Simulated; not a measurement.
# TbGe6Nb6, a composed functional: a self-consistent calculation at fixed positions

Program: an electronic-structure code (development build), plane waves with its own PAW datasets. The cell is a known structure type with other elements put in, at an estimated volume. It was generated, and needn't be a real material.

## Input

Lengths are in Å, energies in eV and positions fractional. Keys for the starting density, mixing and convergence are left out.

```yaml
crystal:
  lattice:
    - [5.339649, 0.0, 0.0]
    - [-2.669825, 4.624275, 0.0]
    - [0.0, 0.0, 8.83492]
  atoms:
    - { symbol: Tb, position: [0.0, 0.0, 0.0] }
    - { symbol: Ge, position: [0.3333, 0.6667, 0.5] }
    - { symbol: Ge, position: [0.6666, 0.3333, 0.5] }
    - { symbol: Ge, position: [0.3333, 0.6667, 0.0] }
    - { symbol: Ge, position: [0.6666, 0.3333, 0.0] }
    - { symbol: Ge, position: [0.0, 0.0, 0.33003] }
    - { symbol: Ge, position: [0.0, 0.0, 0.66997] }
    - { symbol: Nb, position: [0.0, 0.5, 0.24932] }
    - { symbol: Nb, position: [0.5, 0.0, 0.24932] }
    - { symbol: Nb, position: [0.5, 0.5, 0.24932] }
    - { symbol: Nb, position: [0.5, 0.0, 0.75068] }
    - { symbol: Nb, position: [0.0, 0.5, 0.75068] }
    - { symbol: Nb, position: [0.5, 0.5, 0.75068] }
kpoints:
  mp_grid: { grid: [4, 4, 2], shift: [0.0, 0.0, 0.0] }
magnetization:
  spin_polarized: false
scf:
  occupations: { method: fermi_dirac }
  lower_state_search: "off"
hamiltonian:
  pseudopotentials: { kind: paw }
  xc:
    exchange: { pbe: { weight: 1.0, kappa: 1.13, mu: 0.1074 } }
    correlation: lyp
basis:
  ecutwfc: 420
```

## Result

- Free energy: -62089.5324 eV per cell, -4776.1179 eV per atom (its zero depends on the PAW datasets)
- Energy extrapolated to zero smearing: -62089.0566 eV per cell
- Valence electrons: 181
- k-points at the start of the run: 14
- Spin: not polarised

Electrons near each atom are the smooth valence density's integral over a sphere (radii in Å: Tb 1.40, Ge 1.40, Nb 1.40). The spheres may overlap, only waves up to 11 Å⁻¹ are summed, and the values aren't ionic charges.

| Atom | Electrons |
|---|---|
| Tb 1 | 17.02 |
| Ge 2 | 13.17 |
| Ge 3 | 13.17 |
| Ge 4 | 13.40 |
| Ge 5 | 13.40 |
| Ge 6 | 13.15 |
| Ge 7 | 13.15 |
| Nb 8 | 11.79 |
| Nb 9 | 11.79 |
| Nb 10 | 11.79 |
| Nb 11 | 11.79 |
| Nb 12 | 11.79 |
| Nb 13 | 11.79 |

Long-wave Fourier components of the smooth valence density, as its integral over the cell times exp(-iG·r), in electrons:

| h k l | d, Å | Re | Im |
|---|---|---|---|
| 0 0 1 | 8.835 | 5.24 | 0.00 |
| 0 1 0 | 4.624 | -4.31 | 0.00 |
| 1 -1 0 | 4.624 | -4.32 | -0.01 |
| 1 0 0 | 4.624 | -4.32 | -0.01 |
| 0 0 2 | 4.418 | -8.24 | 0.00 |
| 0 1 1 | 4.097 | 3.27 | 0.00 |
| 0 1 -1 | 4.097 | 3.27 | 0.00 |
| 1 0 1 | 4.097 | 3.27 | 0.00 |
| 1 0 -1 | 4.097 | 3.27 | 0.00 |
| 1 -1 1 | 4.097 | 3.27 | 0.00 |
| 1 -1 -1 | 4.097 | 3.27 | 0.00 |
| 0 1 2 | 3.194 | -4.03 | 0.00 |
| 0 1 -2 | 3.194 | -4.03 | 0.00 |
| 1 0 2 | 3.194 | -4.05 | -0.01 |

This state isn't known to be the ground state.
